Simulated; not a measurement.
# OsEr, PBE: a self-consistent calculation at fixed positions

Program: an electronic-structure code (development build), plane waves with its own PAW datasets. The cell is a known structure type with other elements put in, then strained and with its atoms displaced. It was generated, and needn't be a real material.

## Input

Lengths are in Å, energies in eV and positions fractional. Keys for the starting density, mixing and convergence are left out.

```yaml
crystal:
  lattice:
    - [3.322198, -0.001515, -0.002808]
    - [-0.001515, 3.306139, -0.001083]
    - [-0.002808, -0.001083, 3.315153]
  atoms:
    - { symbol: Os, position: [0.490875, 0.530743, 0.524383] }
    - { symbol: Er, position: [0.990728, 0.000746, 0.000683] }
kpoints:
  mp_grid: { grid: [5, 5, 5], shift: [0.0, 0.0, 0.0] }
magnetization:
  spin_polarized: false
scf:
  occupations: { method: fermi_dirac }
  lower_state_search: "off"
hamiltonian:
  pseudopotentials: { kind: paw }
  xc: pbe
basis:
  ecutwfc: 420
```

## Result

- Free energy: -23470.1050 eV per cell, -11735.0525 eV per atom (its zero depends on the PAW datasets)
- Energy extrapolated to zero smearing: -23469.8903 eV per cell
- Valence electrons: 38
- k-points at the start of the run: 63
- Spin: not polarised

Electrons near each atom are the smooth valence density's integral over a sphere (radii in Å: Os 1.40, Er 1.40). The spheres may overlap, only waves up to 11 Å⁻¹ are summed, and the values aren't ionic charges.

| Atom | Electrons |
|---|---|
| Os 1 | 14.81 |
| Er 2 | 20.39 |

Long-wave Fourier components of the smooth valence density, as its integral over the cell times exp(-iG·r), in electrons:

| h k l | d, Å | Re | Im |
|---|---|---|---|
| 1 0 0 | 3.322 | 5.45 | 0.33 |
| 0 0 1 | 3.315 | 5.58 | 1.48 |
| 0 1 0 | 3.306 | 5.65 | 1.87 |
| 1 0 -1 | 2.349 | 18.5 | 2.15 |
| 1 0 1 | 2.345 | 18.6 | 0.00 |
| 1 -1 0 | 2.345 | 18.4 | 2.41 |
| 1 1 0 | 2.342 | 18.5 | -0.26 |
| 0 1 -1 | 2.342 | 18.6 | -0.27 |
| 0 1 1 | 2.340 | 18.2 | -2.37 |
| 1 -1 -1 | 1.915 | 5.35 | -1.18 |
| 1 1 -1 | 1.915 | 4.98 | 0.48 |
| 1 -1 1 | 1.913 | 5.00 | 0.11 |
| 1 1 1 | 1.911 | 5.18 | 1.79 |
| 2 0 0 | 1.661 | 11.1 | 1.30 |

This state isn't known to be the ground state.
